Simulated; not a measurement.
# Rh4Th2, RPBE: a self-consistent calculation at fixed positions

Program: an electronic-structure code (development build), plane waves with its own PAW datasets. The cell is a known structure type with other elements put in, at an estimated volume. It was generated, and needn't be a real material.

## Input

Lengths are in Å, energies in eV and positions fractional. Keys for the starting density, mixing and convergence are left out.

```yaml
crystal:
  lattice:
    - [0.0, 3.896833, 3.896833]
    - [3.896833, 0.0, 3.896833]
    - [3.896833, 3.896833, 0.0]
  atoms:
    - { symbol: Rh, position: [0.625, 0.625, 0.625] }
    - { symbol: Rh, position: [0.125, 0.625, 0.625] }
    - { symbol: Rh, position: [0.625, 0.625, 0.125] }
    - { symbol: Rh, position: [0.625, 0.125, 0.625] }
    - { symbol: Th, position: [0.0, 0.0, 0.0] }
    - { symbol: Th, position: [0.25, 0.25, 0.25] }
kpoints:
  mp_grid: { grid: [4, 4, 4], shift: [0.0, 0.0, 0.0] }
magnetization:
  spin_polarized: false
scf:
  occupations: { method: methfessel_paxton, width: 0.1584 }
  lower_state_search: "off"
hamiltonian:
  pseudopotentials: { kind: paw }
  xc: rpbe
basis:
  ecutwfc: 420
```

## Result

- Free energy: -52149.5083 eV per cell, -8691.5847 eV per atom (its zero depends on the PAW datasets)
- Energy extrapolated to zero smearing: -52149.5075 eV per cell
- Valence electrons: 92
- k-points at the start of the run: 8
- Spin: not polarised

Electrons near each atom are the smooth valence density's integral over a sphere (radii in Å: Rh 1.40, Th 1.40). The spheres may overlap, only waves up to 11 Å⁻¹ are summed, and the values aren't ionic charges.

| Atom | Electrons |
|---|---|
| Rh 1 | 16.27 |
| Rh 2 | 16.27 |
| Rh 3 | 16.27 |
| Rh 4 | 16.27 |
| Th 5 | 8.61 |
| Th 6 | 8.61 |

Long-wave Fourier components of the smooth valence density, as the integral over the cell of the density times exp(-iG·r), in electrons:

| h k l | d, Å | Re | Im |
|---|---|---|---|
| 0 1 0 | 4.500 | -12.5 | 12.5 |
| 1 0 0 | 4.500 | -12.5 | 12.5 |
| 1 1 1 | 4.500 | -12.5 | -12.5 |
| 0 0 1 | 4.500 | -12.5 | 12.5 |
| 1 -1 0 | 2.756 | 6.18 | 0.00 |
| 0 1 -1 | 2.756 | 6.18 | 0.00 |
| 1 0 -1 | 2.756 | 6.18 | 0.00 |
| 1 2 1 | 2.756 | 6.18 | 0.00 |
| 2 1 1 | 2.756 | 6.18 | 0.00 |
| 1 1 2 | 2.756 | 6.18 | 0.00 |
| 1 2 0 | 2.350 | 13.8 | 13.8 |
| 1 -1 1 | 2.350 | 13.8 | -13.8 |
| 1 -1 -1 | 2.350 | 13.8 | 13.8 |
| 2 1 0 | 2.350 | 13.8 | 13.8 |

This state isn't known to be the ground state.
